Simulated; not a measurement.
# B2YAu2, r2SCAN: a self-consistent calculation at fixed positions

Program: an electronic-structure code (development build), plane waves with its own PAW datasets. The cell is a known structure type with other elements put in, then strained and with its atoms displaced. It was generated, and needn't be a real material.

## Input

Lengths are in Å, energies in eV and positions fractional. Keys for the starting density, mixing and convergence are left out.

```yaml
crystal:
  lattice:
    - [-0.091965, 3.915787, 0.038159]
    - [4.023569, -0.091965, -0.084826]
    - [2.067862, 1.865998, -4.697447]
  atoms:
    - { symbol: B, position: [0.402591, 0.401938, 0.22013] }
    - { symbol: B, position: [0.618828, 0.615764, 0.768725] }
    - { symbol: "Y", position: [0.012638, 0.040056, 0.002767] }
    - { symbol: Au, position: [0.760108, 0.249853, 0.497773] }
    - { symbol: Au, position: [0.296829, 0.760643, 0.489335] }
kpoints:
  mp_grid: { grid: [5, 5, 4], shift: [0.0, 0.0, 0.0] }
magnetization:
  spin_polarized: false
scf:
  occupations: { method: tetrahedron }
  lower_state_search: "off"
hamiltonian:
  pseudopotentials: { kind: paw }
  xc: r2scan
basis:
  ecutwfc: 500
```

## Result

- Free energy: -30499.8410 eV per cell, -6099.9682 eV per atom (its zero depends on the PAW datasets)
- Valence electrons: 55
- k-points at the start of the run: 51
- Spin: not polarised

Electrons near each atom are the smooth valence density's integral over a sphere (radii in Å: B 1.15, Y 1.40, Au 1.40). The spheres may overlap, only waves up to 11 Å⁻¹ are summed, and the values aren't ionic charges.

| Atom | Electrons |
|---|---|
| B 1 | 2.62 |
| B 2 | 2.64 |
| Y 3 | 8.87 |
| Au 4 | 18.21 |
| Au 5 | 18.23 |

Long-wave Fourier components of the smooth valence density, as its integral over the cell times exp(-iG·r), in electrons:

| h k l | d, Å | Re | Im |
|---|---|---|---|
| 0 0 1 | 4.670 | -22.3 | -1.36 |
| 0 1 1 | 3.749 | 3.44 | -1.72 |
| 0 1 0 | 3.635 | 4.32 | -1.49 |
| 1 0 0 | 3.632 | 0.55 | 0.24 |
| 1 0 1 | 3.585 | 6.05 | -0.86 |
| 1 -1 0 | 2.869 | -14.8 | 4.11 |
| 1 1 1 | 2.741 | -14.5 | 1.87 |
| 0 1 2 | 2.513 | 4.59 | -1.18 |
| 1 -1 -1 | 2.494 | 23.2 | -2.82 |
| 1 0 -1 | 2.458 | 7.44 | -0.92 |
| 1 0 2 | 2.415 | 3.57 | -0.33 |
| 0 1 -1 | 2.412 | 3.41 | -0.88 |
| 1 -1 1 | 2.399 | 22.4 | -1.35 |
| 1 1 2 | 2.381 | 21.7 | -3.74 |

This state isn't known to be the ground state.
